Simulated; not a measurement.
# Si2Mo2PrC, r2SCAN: a self-consistent calculation at fixed positions

Program: an electronic-structure code (development build), plane waves with its own PAW datasets. The cell matches entry 8102954 of the Crystallography Open Database, at 0.967 times its volume per atom.

## Input

Lengths are in Å, energies in eV and positions fractional. Keys for the starting density, mixing and convergence are left out.

```yaml
crystal:
  lattice:
    - [4.16678383, 0.0, 0.0]
    - [0.0, 4.16678383, 0.0]
    - [0.0, 0.0, 5.34881791]
  atoms:
    - { symbol: Si, position: [0.5, 0.5, 0.2788], spin: 0.0 }
    - { symbol: Si, position: [0.5, 0.5, 0.7212], spin: 0.0 }
    - { symbol: Mo, position: [0.0, 0.5, 0.0], spin: 2.0 }
    - { symbol: Mo, position: [0.5, 0.0, 0.0], spin: -2.0 }
    - { symbol: Pr, position: [0.0, 0.0, 0.5], spin: 2.0 }
    - { symbol: C, position: [0.0, 0.0, 0.0], spin: 0.0 }
kpoints:
  mp_grid: { grid: [4, 4, 4], shift: [0.5, 0.5, 0.5] }
magnetization:
  spin_polarized: true
scf:
  occupations: { method: fermi_dirac }
hamiltonian:
  pseudopotentials: { kind: paw }
  xc: r2scan
total_charge: 2
basis:
  ecutwfc: 500
```

## Result

- Free energy: -18447.3613 eV per cell, -3074.5602 eV per atom (its zero depends on the PAW datasets)
- Energy extrapolated to zero smearing: -18447.3065 eV per cell
- Valence electrons: 51
- k-points at the start of the run: 8
- Spin: collinear
- Total spin moment of the cell: about 1.8 μB

Electrons near each atom are the smooth valence density's integral over a sphere (radii in Å: Si 1.40, Mo 1.40, Pr 1.40, C 1.06). The spheres may overlap, only waves up to 11 Å⁻¹ are summed, and the values aren't ionic charges. The spin moments are the program's own, from other spheres that don't overlap.

| Atom | Electrons | Spin moment, μB |
|---|---|---|
| Si 1 | 3.51 | 0.00 |
| Si 2 | 3.51 | 0.00 |
| Mo 3 | 12.80 | 0.00 |
| Mo 4 | 12.79 | -0.10 |
| Pr 5 | 10.22 | 1.87 |
| C 6 | 3.95 | -0.01 |

Long-wave Fourier components of the smooth valence density, as its integral over the cell times exp(-iG·r), in electrons:

| h k l | d, Å | Re | Im |
|---|---|---|---|
| 0 0 1 | 5.349 | 15.6 | 0.00 |
| 0 1 0 | 4.167 | 6.90 | 0.00 |
| 1 0 0 | 4.167 | 6.91 | 0.00 |
| 0 1 1 | 3.287 | -3.27 | 0.00 |
| 0 1 -1 | 3.287 | -3.27 | 0.00 |
| 1 0 1 | 3.287 | -3.28 | 0.00 |
| 1 0 -1 | 3.287 | -3.28 | 0.00 |
| 1 1 0 | 2.946 | -5.27 | 0.00 |
| 1 -1 0 | 2.946 | -5.27 | 0.00 |
| 0 0 2 | 2.674 | 18.7 | 0.00 |
| 1 1 1 | 2.581 | -15.4 | 0.00 |
| 1 1 -1 | 2.581 | -15.4 | 0.00 |
| 1 -1 1 | 2.581 | -15.4 | 0.00 |
| 1 -1 -1 | 2.581 | -15.4 | 0.00 |

This state isn't known to be the ground state. An open f shell has many self-consistent states, and a run often ends in a higher one.
